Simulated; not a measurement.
# C4O8, r2SCAN: a self-consistent calculation at fixed positions

Program: an electronic-structure code (development build), plane waves with its own PAW datasets. The cell is strained, with displaced atoms. It was generated, and needn't be a real material.

## Input

Lengths are in Å, energies in eV and positions fractional. Keys for the starting density, mixing and convergence are left out.

```yaml
crystal:
  lattice:
    - [5.53184869, 0.01108973, 0.03015227]
    - [0.01108973, 5.48898809, 0.02790498]
    - [0.03015227, 0.02790498, 5.71683249]
  atoms:
    - { symbol: C, position: [0.98405453, 0.01878234, 0.99583354] }
    - { symbol: C, position: [0.48759545, 0.02265552, 0.49970337] }
    - { symbol: C, position: [0.48874197, 0.5212808, 0.00925651] }
    - { symbol: C, position: [0.01816658, 0.48258513, 0.5085243] }
    - { symbol: O, position: [0.10320501, 0.10985708, 0.11764154] }
    - { symbol: O, position: [0.3679694, 0.89714052, 0.59213062] }
    - { symbol: O, position: [0.6074592, 0.37029277, 0.90216458] }
    - { symbol: O, position: [0.88362901, 0.61529518, 0.39726771] }
    - { symbol: O, position: [0.88584055, 0.87818982, 0.89548461] }
    - { symbol: O, position: [0.62336991, 0.10180245, 0.37885074] }
    - { symbol: O, position: [0.42851628, 0.6094085, 0.12346127] }
    - { symbol: O, position: [0.12311193, 0.38693974, 0.59487587] }
kpoints:
  mp_grid: { grid: [3, 4, 3], shift: [0.5, 0.0, 0.0] }
magnetization:
  spin_polarized: false
scf:
  occupations: { method: fermi_dirac }
  lower_state_search: "off"
hamiltonian:
  pseudopotentials: { kind: paw }
  xc: r2scan
basis:
  ecutwfc: 500
```

## Result

- Free energy: -5535.8483 eV per cell, -461.3207 eV per atom (its zero depends on the PAW datasets)
- Energy extrapolated to zero smearing: -5535.8483 eV per cell
- Valence electrons: 64
- k-points at the start of the run: 19
- Spin: not polarised

Electrons near each atom are the smooth valence density's integral over a sphere (radii in Å: C 1.06, O 0.95). The spheres may overlap, only waves up to 11 Å⁻¹ are summed, and the values aren't ionic charges.

| Atom | Electrons |
|---|---|
| C 1 | 6.68 |
| C 2 | 6.77 |
| C 3 | 7.45 |
| C 4 | 7.16 |
| O 5 | 6.19 |
| O 6 | 6.20 |
| O 7 | 5.98 |
| O 8 | 5.97 |
| O 9 | 6.14 |
| O 10 | 6.16 |
| O 11 | 6.67 |
| O 12 | 6.56 |

Long-wave Fourier components of the smooth valence density, as its integral over the cell times exp(-iG·r), in electrons:

| h k l | d, Å | Re | Im |
|---|---|---|---|
| 0 0 1 | 5.716 | -0.72 | -2.00 |
| 1 0 0 | 5.532 | -0.37 | 0.71 |
| 0 1 0 | 5.489 | 0.69 | -0.83 |
| 1 0 1 | 3.997 | -0.02 | 3.89 |
| 0 1 1 | 3.979 | 0.29 | -0.18 |
| 1 0 -1 | 3.954 | -2.14 | 1.60 |
| 0 1 -1 | 3.940 | -0.22 | -0.07 |
| 1 1 0 | 3.904 | 0.18 | -0.15 |
| 1 -1 0 | 3.889 | 1.66 | 0.01 |
| 1 1 1 | 3.246 | 23.8 | -0.61 |
| 1 -1 1 | 3.216 | 26.6 | -0.57 |
| 1 -1 -1 | 3.214 | 23.7 | 0.88 |
| 1 1 -1 | 3.202 | 26.6 | 0.80 |
| 0 0 2 | 2.858 | 15.5 | -0.28 |

This state isn't known to be the ground state.
